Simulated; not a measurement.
# Fe2Rb2S4, PBE +U: a self-consistent calculation at fixed positions

Program: an electronic-structure code (development build), plane waves with its own PAW datasets. The cell is strained, with displaced atoms. It was generated, and needn't be a real material.

## Input

Lengths are in Å, energies in eV and positions fractional. Keys for the starting density, mixing and convergence are left out.

```yaml
crystal:
  lattice:
    - [3.615641, 5.874724, -0.039298]
    - [3.655186, -5.899082, -0.016777]
    - [2.089911, 0.002814, -5.096938]
  atoms:
    - { symbol: Fe, position: [0.989435, 0.979071, 0.741642], spin: 4.0 }
    - { symbol: Fe, position: [0.002278, 0.003781, 0.267963], spin: -4.0 }
    - { symbol: Rb, position: [0.365165, 0.649125, 0.752569] }
    - { symbol: Rb, position: [0.644624, 0.350381, 0.267299] }
    - { symbol: S, position: [0.31633, 0.104822, 0.903354] }
    - { symbol: S, position: [0.890945, 0.663778, 0.617239] }
    - { symbol: S, position: [0.686289, 0.896585, 0.089684] }
    - { symbol: S, position: [0.086404, 0.282082, 0.422728] }
kpoints:
  mp_grid: { grid: [3, 3, 4], shift: [0.0, 0.5, 0.0] }
magnetization:
  spin_polarized: true
scf:
  occupations: { method: fermi_dirac }
hamiltonian:
  pseudopotentials: { kind: paw }
  xc: pbe
  hubbard:
    projectors: all-electron-ortho-atomic
    sites: [{ species: Fe, l: d, u_eff: 2.36 }]
    double_counting: amf
basis:
  ecutwfc: 420
```

## Result

- Free energy: -19110.2194 eV per cell, -2388.7774 eV per atom (its zero depends on the PAW datasets)
- Energy extrapolated to zero smearing: -19110.2132 eV per cell
- Valence electrons: 74
- k-points at the start of the run: 19
- Spin: collinear
- Total spin moment of the cell: about 0.0 μB

Electrons near each atom are the smooth valence density's integral over a sphere (radii in Å: Fe 1.40, Rb 1.40, S 1.32). The spheres may overlap, only waves up to 11 Å⁻¹ are summed, and the values aren't ionic charges. The spin moments are the program's own, from other spheres that don't overlap.

| Atom | Electrons | Spin moment, μB |
|---|---|---|
| Fe 1 | 15.72 | 2.83 |
| Fe 2 | 15.60 | -2.88 |
| Rb 3 | 7.45 | 0.00 |
| Rb 4 | 7.46 | 0.00 |
| S 5 | 5.25 | -0.02 |
| S 6 | 5.28 | 0.02 |
| S 7 | 5.27 | 0.03 |
| S 8 | 5.44 | -0.01 |

Long-wave Fourier components of the smooth valence density, as its integral over the cell times exp(-iG·r), in electrons:

| h k l | d, Å | Re | Im |
|---|---|---|---|
| 1 -1 0 | 5.887 | 30.1 | -0.98 |
| 0 1 0 | 5.846 | 24.6 | 0.92 |
| 1 0 0 | 5.808 | 23.7 | 1.64 |
| 0 0 1 | 5.081 | -2.68 | 1.25 |
| 0 1 1 | 4.691 | -7.33 | 0.51 |
| 1 0 1 | 4.685 | -0.67 | -0.41 |
| 1 -1 1 | 3.854 | -3.43 | 0.58 |
| 1 -1 -1 | 3.839 | -0.51 | 0.23 |
| 1 1 1 | 3.486 | -5.43 | -0.02 |
| 1 -2 0 | 3.398 | 31.6 | -0.50 |
| 2 -1 0 | 3.376 | 31.0 | -0.62 |
| 1 1 0 | 3.353 | 22.8 | 0.43 |
| 0 1 -1 | 3.323 | 14.6 | 1.94 |
| 1 0 -1 | 3.311 | -15.2 | -0.53 |

This state isn't known to be the ground state.
